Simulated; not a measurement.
# Si4Tb4Ir4, PBE: a self-consistent calculation at fixed positions

Program: an electronic-structure code (development build), plane waves with its own PAW datasets. The cell is a known structure type with other elements put in, at an estimated volume. It was generated, and needn't be a real material.

## Input

Lengths are in Å, energies in eV and positions fractional. Keys for the starting density, mixing and convergence are left out.

```yaml
crystal:
  lattice:
    - [6.849803, 0.0, 0.0]
    - [0.0, 4.25197, 0.0]
    - [0.0, 0.0, 7.62595]
  atoms:
    - { symbol: Si, position: [0.2055, 0.25, 0.1152] }
    - { symbol: Si, position: [0.2945, 0.75, 0.6152] }
    - { symbol: Si, position: [0.7055, 0.25, 0.3848] }
    - { symbol: Si, position: [0.7945, 0.75, 0.8848] }
    - { symbol: Tb, position: [0.99205, 0.25, 0.68639] }
    - { symbol: Tb, position: [0.50795, 0.75, 0.18639] }
    - { symbol: Tb, position: [0.49205, 0.25, 0.81361] }
    - { symbol: Tb, position: [0.00795, 0.75, 0.31361] }
    - { symbol: Ir, position: [0.34184, 0.25, 0.43741] }
    - { symbol: Ir, position: [0.15816, 0.75, 0.93741] }
    - { symbol: Ir, position: [0.84184, 0.25, 0.06259] }
    - { symbol: Ir, position: [0.65816, 0.75, 0.56259] }
kpoints:
  mp_grid: { grid: [3, 4, 3], shift: [0.5, 0.0, 0.0] }
magnetization:
  spin_polarized: false
scf:
  occupations: { method: fermi_dirac, width: 0.0365 }
  lower_state_search: "off"
hamiltonian:
  pseudopotentials: { kind: paw }
  xc: pbe
basis:
  ecutwfc: 420
```

## Result

- Free energy: -90048.9087 eV per cell, -7504.0757 eV per atom (its zero depends on the PAW datasets)
- Energy extrapolated to zero smearing: -90048.5978 eV per cell
- Valence electrons: 160
- k-points at the start of the run: 12
- Spin: not polarised

Electrons near each atom are the smooth valence density's integral over a sphere (radii in Å: Si 1.40, Tb 1.40, Ir 1.40). The spheres may overlap, only waves up to 11 Å⁻¹ are summed, and the values aren't ionic charges.

| Atom | Electrons |
|---|---|
| Si 1 | 3.58 |
| Si 2 | 3.58 |
| Si 3 | 3.58 |
| Si 4 | 3.58 |
| Tb 5 | 16.97 |
| Tb 6 | 16.97 |
| Tb 7 | 16.97 |
| Tb 8 | 16.97 |
| Ir 9 | 16.01 |
| Ir 10 | 16.01 |
| Ir 11 | 16.01 |
| Ir 12 | 16.01 |

Long-wave Fourier components of the smooth valence density, as its integral over the cell times exp(-iG·r), in electrons:

| h k l | d, Å | Re | Im |
|---|---|---|---|
| 1 0 1 | 5.096 | 6.13 | 0.00 |
| 1 0 -1 | 5.096 | 6.13 | 0.00 |
| 0 0 2 | 3.813 | -3.05 | 0.00 |
| 0 1 1 | 3.714 | 26.7 | 0.00 |
| 0 1 -1 | 3.714 | -26.7 | 0.00 |
| 2 0 0 | 3.425 | 27.5 | 0.00 |
| 1 0 2 | 3.332 | 22.5 | 0.00 |
| 1 0 -2 | 3.332 | -22.5 | 0.00 |
| 1 1 1 | 3.265 | 28.6 | 0.00 |
| 1 1 -1 | 3.265 | 28.6 | 0.00 |
| 1 -1 1 | 3.265 | -28.6 | 0.00 |
| 1 -1 -1 | 3.265 | -28.6 | 0.00 |
| 2 0 1 | 3.124 | 8.36 | 0.00 |
| 2 0 -1 | 3.124 | -8.36 | 0.00 |

A later search on this cell and these settings reached a state 2.0 meV per atom lower, so the state above isn't the ground state.
